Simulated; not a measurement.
# DyCl2, a composed functional: a self-consistent calculation at fixed positions

Program: an electronic-structure code (development build), plane waves with its own PAW datasets. The system is an isolated atom, molecule or cluster in a periodic box.

## Input

Lengths are in Å, energies in eV and positions fractional. Keys for the starting density, mixing and convergence are left out.

```yaml
crystal:
  lattice:
    - [15.308756, 0.0, 0.0]
    - [0.0, 15.308756, 0.0]
    - [0.0, 0.0, 15.308756]
  atoms:
    - { symbol: Dy, position: [0.5, 0.5, 0.5] }
    - { symbol: Cl, position: [0.64312833, 0.5, 0.599292491] }
    - { symbol: Cl, position: [0.35687167, 0.5, 0.599292491] }
kpoints:
  mp_grid: { grid: [1, 1, 1], shift: [0.0, 0.0, 0.0] }
magnetization:
  spin_polarized: false
scf:
  occupations: { method: gaussian, width: 0.0116 }
  lower_state_search: "off"
hamiltonian:
  pseudopotentials: { kind: paw }
  xc:
    exchange: { pbe: { weight: 1.0, kappa: 0.587, mu: 0.2353 } }
    correlation: pbesol
basis:
  ecutwfc: 420
```

## Result

- Free energy: -12793.9417 eV per cell, -4264.6472 eV per atom (its zero depends on the PAW datasets)
- Energy extrapolated to zero smearing: -12793.9327 eV per cell
- Valence electrons: 34
- k-points at the start of the run: 1
- Spin: not polarised

Electrons near each atom are the smooth valence density's integral over a sphere (radii in Å: Dy 1.40, Cl 1.28). The spheres may overlap, only waves up to 11 Å⁻¹ are summed, and the values aren't ionic charges.

| Atom | Electrons |
|---|---|
| Dy 1 | 17.86 |
| Cl 2 | 6.16 |
| Cl 3 | 6.16 |

Long-wave Fourier components of the smooth valence density, as its integral over the cell times exp(-iG·r), in electrons:

| h k l | d, Å | Re | Im |
|---|---|---|---|
| 0 0 1 | 15.309 | -30.5 | 8.55 |
| 0 1 0 | 15.309 | -33.2 | 0.00 |
| 1 0 0 | 15.309 | -27.7 | 0.00 |
| 0 1 1 | 10.825 | 29.8 | -8.28 |
| 0 1 -1 | 10.825 | 29.8 | 8.28 |
| 1 0 1 | 10.825 | 25.5 | -5.22 |
| 1 0 -1 | 10.825 | 25.5 | 5.22 |
| 1 1 0 | 10.825 | 27.1 | 0.00 |
| 1 -1 0 | 10.825 | 27.1 | 0.00 |
| 1 1 1 | 8.838 | -25.0 | 5.05 |
| 1 1 -1 | 8.838 | -25.0 | -5.05 |
| 1 -1 1 | 8.838 | -25.0 | 5.05 |
| 1 -1 -1 | 8.838 | -25.0 | -5.05 |
| 0 0 2 | 7.654 | 22.0 | -12.7 |

A later search on this cell and these settings reached a state 8.8 meV per atom lower, so the state above isn't the ground state.
